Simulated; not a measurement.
# Br8Mn2, r2SCAN: a self-consistent calculation at fixed positions

Program: an electronic-structure code (development build), plane waves with its own PAW datasets. The cell is a known structure type with other elements put in, at an estimated volume. It was generated, and needn't be a real material.

## Input

Lengths are in Å, energies in eV and positions fractional. Keys for the starting density, mixing and convergence are left out.

```yaml
crystal:
  lattice:
    - [-4.30945977, 4.30945977, 3.8485216]
    - [4.30945977, -4.30945977, 3.8485216]
    - [4.30945977, 4.30945977, -3.8485216]
  atoms:
    - { symbol: Br, position: [0.352, 0.795, 0.557] }
    - { symbol: Br, position: [0.795, 0.738, 0.443] }
    - { symbol: Br, position: [0.738, 0.795, 0.943] }
    - { symbol: Br, position: [0.795, 0.352, 0.057] }
    - { symbol: Br, position: [0.648, 0.205, 0.443] }
    - { symbol: Br, position: [0.205, 0.648, 0.943] }
    - { symbol: Br, position: [0.262, 0.205, 0.057] }
    - { symbol: Br, position: [0.205, 0.262, 0.557] }
    - { symbol: Mn, position: [0.125, 0.875, 0.25] }
    - { symbol: Mn, position: [0.875, 0.125, 0.75] }
kpoints:
  mp_grid: { grid: [3, 3, 3], shift: [0.5, 0.5, 0.5] }
magnetization:
  spin_polarized: false
scf:
  occupations: { method: fermi_dirac, width: 0.1337 }
  lower_state_search: "off"
hamiltonian:
  pseudopotentials: { kind: paw }
  xc: r2scan
basis:
  ecutwfc: 500
```

## Result

- Free energy: -30148.4502 eV per cell, -3014.8450 eV per atom (its zero depends on the PAW datasets)
- Energy extrapolated to zero smearing: -30147.9730 eV per cell
- Valence electrons: 86
- k-points at the start of the run: 6
- Spin: not polarised

Electrons near each atom are the smooth valence density's integral over a sphere (radii in Å: Br 1.40, Mn 1.40). The spheres may overlap, only waves up to 11 Å⁻¹ are summed, and the values aren't ionic charges.

| Atom | Electrons |
|---|---|
| Br 1 | 5.91 |
| Br 2 | 5.91 |
| Br 3 | 5.91 |
| Br 4 | 5.91 |
| Br 5 | 5.91 |
| Br 6 | 5.91 |
| Br 7 | 5.91 |
| Br 8 | 5.91 |
| Mn 9 | 13.72 |
| Mn 10 | 13.72 |

Long-wave Fourier components of the smooth valence density, as its integral over the cell times exp(-iG·r), in electrons:

| h k l | d, Å | Re | Im |
|---|---|---|---|
| 0 1 0 | 5.741 | 17.3 | 0.00 |
| 0 1 -1 | 5.741 | -17.3 | 0.00 |
| 1 0 0 | 5.741 | 17.3 | 0.00 |
| 1 0 -1 | 5.741 | 17.3 | 0.00 |
| 1 -1 1 | 4.309 | -28.2 | 0.00 |
| 1 -1 -1 | 4.309 | 28.2 | 0.00 |
| 0 1 1 | 3.446 | 7.91 | 0.00 |
| 1 0 1 | 3.446 | -7.91 | 0.00 |
| 1 0 -2 | 3.446 | -7.91 | 0.00 |
| 1 -2 0 | 3.446 | -7.91 | 0.00 |
| 1 -2 1 | 3.446 | -7.91 | 0.00 |
| 2 -1 0 | 3.446 | -7.91 | 0.00 |
| 2 -1 -1 | 3.446 | 7.91 | 0.00 |
| 0 1 -2 | 3.446 | -7.91 | 0.00 |

This state isn't known to be the ground state.
